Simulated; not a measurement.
# F12Rb4Cu2, PBE +U: a self-consistent calculation at fixed positions

Program: an electronic-structure code (development build), plane waves with its own PAW datasets. The cell is a known structure type with other elements put in, then strained and with its atoms displaced. It was generated, and needn't be a real material.

## Input

Lengths are in Å, energies in eV and positions fractional. Keys for the starting density, mixing and convergence are left out.

```yaml
crystal:
  lattice:
    - [0.047142, 6.330595, 8.933652]
    - [3.16503, -3.126724, 4.45621]
    - [3.145451, 3.140505, -4.432604]
  atoms:
    - { symbol: F, position: [0.095882, 0.094074, 0.919866] }
    - { symbol: F, position: [0.603852, 0.597037, 0.419138] }
    - { symbol: F, position: [0.406757, 0.398894, 0.605345] }
    - { symbol: F, position: [0.894182, 0.91003, 0.100576] }
    - { symbol: F, position: [0.095809, 0.095532, 0.293916] }
    - { symbol: F, position: [0.598398, 0.594694, 0.80455] }
    - { symbol: F, position: [0.104043, 0.70681, 0.895963] }
    - { symbol: F, position: [0.612596, 0.205967, 0.42193] }
    - { symbol: F, position: [0.397745, 0.417359, 0.195751] }
    - { symbol: F, position: [0.899629, 0.902862, 0.708039] }
    - { symbol: F, position: [0.401739, 0.781969, 0.592328] }
    - { symbol: F, position: [0.89901, 0.295846, 0.094391] }
    - { symbol: Rb, position: [0.374711, 0.878683, 0.115674] }
    - { symbol: Rb, position: [0.871169, 0.392135, 0.630377] }
    - { symbol: Rb, position: [0.119057, 0.629311, 0.394254] }
    - { symbol: Rb, position: [0.626453, 0.120758, 0.897274] }
    - { symbol: Cu, position: [0.989189, 0.03064, 0.023423], spin: 1.0 }
    - { symbol: Cu, position: [0.489479, 0.524385, 0.500929], spin: 1.0 }
kpoints:
  mp_grid: { grid: [2, 4, 4], shift: [0.5, 0.0, 0.0] }
magnetization:
  spin_polarized: true
scf:
  occupations: { method: fermi_dirac }
hamiltonian:
  pseudopotentials: { kind: paw }
  xc: pbe
  hubbard:
    sites: [{ species: Cu, l: d, u_eff: 4.88 }]
    projectors: all-electron-ortho-atomic
basis:
  ecutwfc: 420
```

## Result

- Free energy: -36014.9892 eV per cell, -2000.8327 eV per atom (its zero depends on the PAW datasets)
- Energy extrapolated to zero smearing: -36014.8989 eV per cell
- Valence electrons: 158
- k-points at the start of the run: 16
- Spin: collinear
- Total spin moment of the cell: about 2.0 μB

Electrons near each atom are the smooth valence density's integral over a sphere (radii in Å: F 0.96, Rb 1.40, Cu 1.40). The spheres may overlap, only waves up to 11 Å⁻¹ are summed, and the values aren't ionic charges. The spin moments are the program's own, from other spheres that don't overlap.

| Atom | Electrons | Spin moment, μB |
|---|---|---|
| F 1 | 6.71 | 0.01 |
| F 2 | 6.71 | 0.07 |
| F 3 | 6.68 | 0.06 |
| F 4 | 6.70 | 0.01 |
| F 5 | 6.74 | 0.10 |
| F 6 | 6.66 | 0.16 |
| F 7 | 6.62 | 0.03 |
| F 8 | 6.60 | -0.04 |
| F 9 | 6.70 | 0.14 |
| F 10 | 6.67 | 0.09 |
| F 11 | 6.89 | 0.02 |
| F 12 | 6.85 | 0.09 |
| Rb 13 | 7.42 | 0.00 |
| Rb 14 | 7.41 | 0.00 |
| Rb 15 | 7.42 | 0.00 |
| Rb 16 | 7.44 | 0.00 |
| Cu 17 | 22.21 | 0.58 |
| Cu 18 | 21.93 | 0.54 |

Long-wave Fourier components of the smooth valence density, as its integral over the cell times exp(-iG·r), in electrons:

| h k l | d, Å | Re | Im |
|---|---|---|---|
| 1 0 0 | 10.322 | 0.27 | 1.60 |
| 0 1 0 | 5.376 | -0.86 | 0.38 |
| 0 0 1 | 5.372 | 0.78 | -1.02 |
| 1 1 -1 | 5.359 | 1.49 | 1.25 |
| 1 1 0 | 5.168 | 60.7 | -3.50 |
| 2 0 0 | 5.161 | 56.5 | 4.18 |
| 1 0 -1 | 5.132 | 57.3 | 5.14 |
| 0 1 -1 | 5.126 | 61.2 | -2.19 |
| 1 0 1 | 4.468 | 38.3 | -2.09 |
| 2 1 -1 | 4.455 | 39.9 | -1.83 |
| 1 -1 0 | 4.448 | 38.1 | 8.15 |
| 2 1 0 | 4.115 | -0.80 | -0.78 |
| 1 -1 1 | 4.081 | 2.70 | -0.34 |
| 2 0 -1 | 4.080 | -0.72 | 2.78 |

This state isn't known to be the ground state.
